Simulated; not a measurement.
# Si4Ta4Rh4, RPBE: a self-consistent calculation at fixed positions

Program: an electronic-structure code (development build), plane waves with its own PAW datasets. The cell is a slab in vacuum. It was generated, and needn't be a real material.

## Input

Lengths are in Å, energies in eV and positions fractional. Keys for the starting density, mixing and convergence are left out.

```yaml
crystal:
  lattice:
    - [7.16593, 0.0, 0.0]
    - [-0.111817, 3.882866, 0.0]
    - [0.0, 0.0, 22.70237292]
  atoms:
    - { symbol: Si, position: [0.618026, 0.742387, 0.54907224] }
    - { symbol: Si, position: [0.119749, 0.263113, 0.53742427] }
    - { symbol: Si, position: [0.851699, 0.740399, 0.41461093] }
    - { symbol: Si, position: [0.382382, 0.243421, 0.3924419] }
    - { symbol: Ta, position: [0.166605, 0.748858, 0.6255898] }
    - { symbol: Ta, position: [0.663074, 0.259388, 0.46252566] }
    - { symbol: Ta, position: [0.320707, 0.754892, 0.48312086] }
    - { symbol: Ta, position: [0.832546, 0.275209, 0.60949603] }
    - { symbol: Rh, position: [0.568668, 0.748332, 0.3744102] }
    - { symbol: Rh, position: [0.06667, 0.251259, 0.43085058] }
    - { symbol: Rh, position: [0.940211, 0.742872, 0.521184] }
    - { symbol: Rh, position: [0.429083, 0.257415, 0.57351795] }
kpoints:
  mp_grid: { grid: [3, 5, 1], shift: [0.5, 0.0, 0.0] }
magnetization:
  spin_polarized: false
scf:
  occupations: { method: methfessel_paxton, width: 0.0547 }
  lower_state_search: "off"
hamiltonian:
  pseudopotentials: { kind: paw }
  xc: rpbe
efield:
  axis: 3
  dipole_correction: true
basis:
  ecutwfc: 420
```

## Result

- Free energy: -67975.4971 eV per cell, -5664.6248 eV per atom (its zero depends on the PAW datasets)
- Energy extrapolated to zero smearing: -67975.4975 eV per cell
- Valence electrons: 136
- k-points at the start of the run: 8
- Spin: not polarised

Electrons near each atom are the smooth valence density's integral over a sphere (radii in Å: Si 1.40, Ta 1.40, Rh 1.40). The spheres may overlap, only waves up to 11 Å⁻¹ are summed, and the values aren't ionic charges.

| Atom | Electrons |
|---|---|
| Si 1 | 3.83 |
| Si 2 | 4.15 |
| Si 3 | 3.83 |
| Si 4 | 3.65 |
| Ta 5 | 10.83 |
| Ta 6 | 11.18 |
| Ta 7 | 11.07 |
| Ta 8 | 10.91 |
| Rh 9 | 16.44 |
| Rh 10 | 16.40 |
| Rh 11 | 16.68 |
| Rh 12 | 16.46 |

Long-wave Fourier components of the smooth valence density, as its integral over the cell times exp(-iG·r), in electrons:

| h k l | d, Å | Re | Im |
|---|---|---|---|
| 0 0 1 | 22.702 | -117 | 1.21 |
| 0 0 2 | 11.351 | 70.3 | -1.63 |
| 0 0 3 | 7.567 | -19.3 | 1.11 |
| 1 0 0 | 7.163 | 0.63 | -0.94 |
| 1 0 1 | 6.831 | 3.48 | 10.5 |
| 1 0 -1 | 6.831 | -8.07 | -8.26 |
| 1 0 2 | 6.058 | -1.30 | -11.9 |
| 1 0 -2 | 6.058 | 13.7 | 8.93 |
| 0 0 4 | 5.676 | -14.5 | 0.05 |
| 1 0 3 | 5.202 | -5.60 | 3.22 |
| 1 0 -3 | 5.202 | -13.8 | 0.18 |
| 0 0 5 | 4.540 | 23.2 | -1.60 |
| 1 0 4 | 4.448 | 12.3 | 9.93 |
| 1 0 -4 | 4.448 | 8.57 | -12.3 |

This state isn't known to be the ground state.
